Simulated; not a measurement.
# F11PrZr2Ag, PBEsol: a self-consistent calculation at fixed positions

Program: an electronic-structure code (development build), plane waves with its own PAW datasets. The cell is a known structure type with other elements put in, at an estimated volume. It was generated, and needn't be a real material.

## Input

Lengths are in Å, energies in eV and positions fractional. Keys for the starting density, mixing and convergence are left out.

```yaml
crystal:
  lattice:
    - [7.834289, 0.0, 0.0]
    - [-0.659248, 5.680336, 0.0]
    - [-2.151956, -1.890091, 5.101909]
  atoms:
    - { symbol: F, position: [0.3462, 0.7313, 0.6012] }
    - { symbol: F, position: [0.6538, 0.2687, 0.3988] }
    - { symbol: F, position: [0.0108, 0.3366, 0.3448] }
    - { symbol: F, position: [0.9892, 0.6634, 0.6552] }
    - { symbol: Pr, position: [0.0, 0.0, 0.0] }
    - { symbol: F, position: [0.5, 0.5, 0.0] }
    - { symbol: F, position: [0.3136, 0.222, 0.519] }
    - { symbol: F, position: [0.6864, 0.778, 0.481] }
    - { symbol: Zr, position: [0.2311, 0.5042, 0.7359] }
    - { symbol: Zr, position: [0.7689, 0.4958, 0.2641] }
    - { symbol: F, position: [0.1106, 0.2627, 0.8416] }
    - { symbol: F, position: [0.8894, 0.7373, 0.1584] }
    - { symbol: F, position: [0.7144, 0.204, 0.9431] }
    - { symbol: F, position: [0.2856, 0.796, 0.0569] }
    - { symbol: Ag, position: [0.5, 0.0, 0.5] }
kpoints:
  mp_grid: { grid: [3, 4, 4], shift: [0.0, 0.0, 0.0] }
magnetization:
  spin_polarized: false
scf:
  occupations: { method: cold, width: 0.262 }
  lower_state_search: "off"
hamiltonian:
  pseudopotentials: { kind: paw }
  xc: pbesol
basis:
  ecutwfc: 420
```

## Result

- Free energy: -31442.0150 eV per cell, -2096.1343 eV per atom (its zero depends on the PAW datasets)
- Energy extrapolated to zero smearing: -31441.8601 eV per cell
- Valence electrons: 133
- k-points at the start of the run: 26
- Spin: not polarised

Electrons near each atom are the smooth valence density's integral over a sphere (radii in Å: F 0.96, Pr 1.40, Zr 1.40, Ag 1.40). The spheres may overlap, only waves up to 11 Å⁻¹ are summed, and the values aren't ionic charges.

| Atom | Electrons |
|---|---|
| F 1 | 6.73 |
| F 2 | 6.73 |
| F 3 | 6.79 |
| F 4 | 6.79 |
| Pr 5 | 10.54 |
| F 6 | 6.74 |
| F 7 | 6.74 |
| F 8 | 6.74 |
| Zr 9 | 10.60 |
| Zr 10 | 10.60 |
| F 11 | 6.79 |
| F 12 | 6.79 |
| F 13 | 6.74 |
| F 14 | 6.74 |
| Ag 15 | 18.27 |

Long-wave Fourier components of the smooth valence density, as its integral over the cell times exp(-iG·r), in electrons:

| h k l | d, Å | Re | Im |
|---|---|---|---|
| 1 0 0 | 7.065 | -3.46 | 0.00 |
| 1 0 -1 | 5.330 | -1.74 | 0.00 |
| 0 1 0 | 5.327 | -1.88 | 0.00 |
| 0 0 1 | 5.102 | -13.6 | 0.00 |
| 1 -1 0 | 4.861 | -13.4 | 0.00 |
| 0 1 -1 | 4.560 | -5.87 | 0.00 |
| 1 1 -1 | 4.159 | 57.5 | 0.00 |
| 1 1 0 | 3.828 | -8.23 | 0.00 |
| 2 0 -1 | 3.726 | -9.69 | 0.00 |
| 1 -1 1 | 3.571 | 3.03 | 0.00 |
| 2 0 0 | 3.533 | 4.31 | 0.00 |
| 1 0 1 | 3.498 | 42.9 | 0.00 |
| 1 -1 -1 | 3.470 | 36.6 | 0.00 |
| 2 -1 0 | 3.343 | 37.1 | 0.00 |

This state isn't known to be the ground state.
